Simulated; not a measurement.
# Rh2Br6, BLYP: a self-consistent calculation at fixed positions

Program: an electronic-structure code (development build), plane waves with its own PAW datasets. The cell is a known structure type with other elements put in, at an estimated volume. It was generated, and needn't be a real material. It carries a charge of -2 e.

## Input

Lengths are in Å, energies in eV and positions fractional. Keys for the starting density, mixing and convergence are left out.

```yaml
crystal:
  lattice:
    - [6.412858, 0.0, 0.0]
    - [-3.206429, 5.553698, 0.0]
    - [0.0, 0.0, 5.791589]
  atoms:
    - { symbol: Rh, position: [0.0, 0.0, 0.0] }
    - { symbol: Rh, position: [0.0, 0.0, 0.5] }
    - { symbol: Br, position: [0.3107, 0.3107, 0.25] }
    - { symbol: Br, position: [0.0, 0.3107, 0.75] }
    - { symbol: Br, position: [0.6893, 0.0, 0.25] }
    - { symbol: Br, position: [0.6893, 0.6893, 0.75] }
    - { symbol: Br, position: [0.0, 0.6893, 0.25] }
    - { symbol: Br, position: [0.3107, 0.0, 0.75] }
kpoints:
  mp_grid: { grid: [3, 3, 3], shift: [0.0, 0.0, 0.5] }
magnetization:
  spin_polarized: false
scf:
  occupations: { method: fermi_dirac }
  lower_state_search: "off"
hamiltonian:
  pseudopotentials: { kind: paw }
  xc: blyp
total_charge: -2
basis:
  ecutwfc: 420
```

## Result

- Free energy: -29590.2957 eV per cell, -3698.7870 eV per atom (its zero depends on the PAW datasets)
- Energy extrapolated to zero smearing: -29590.1788 eV per cell
- Valence electrons: 78
- k-points at the start of the run: 6
- Spin: not polarised

Electrons near each atom are the smooth valence density's integral over a sphere (radii in Å: Rh 1.40, Br 1.40). The spheres may overlap, only waves up to 11 Å⁻¹ are summed, and the values aren't ionic charges.

| Atom | Electrons |
|---|---|
| Rh 1 | 16.63 |
| Rh 2 | 16.63 |
| Br 3 | 6.30 |
| Br 4 | 6.30 |
| Br 5 | 6.30 |
| Br 6 | 6.30 |
| Br 7 | 6.30 |
| Br 8 | 6.30 |

Long-wave Fourier components of the smooth valence density, as the integral over the cell of the density times exp(-iG·r), in electrons:

| h k l | d, Å | Re | Im |
|---|---|---|---|
| 0 1 0 | 5.554 | 32.0 | 0.00 |
| 1 0 0 | 5.554 | 32.0 | 0.00 |
| 1 -1 0 | 5.554 | 32.0 | 0.00 |
| 1 1 0 | 3.206 | 13.2 | 0.00 |
| 1 -2 0 | 3.206 | 13.2 | 0.00 |
| 2 -1 0 | 3.206 | 13.2 | 0.00 |
| 0 0 2 | 2.896 | 4.70 | 0.00 |
| 1 1 1 | 2.805 | 12.8 | 0.00 |
| 1 1 -1 | 2.805 | -12.8 | 0.00 |
| 1 -2 1 | 2.805 | 12.8 | 0.00 |
| 1 -2 -1 | 2.805 | -12.8 | 0.00 |
| 2 -1 1 | 2.805 | -12.8 | 0.00 |
| 2 -1 -1 | 2.805 | 12.8 | 0.00 |
| 0 2 0 | 2.777 | 17.6 | 0.00 |

This state isn't known to be the ground state.
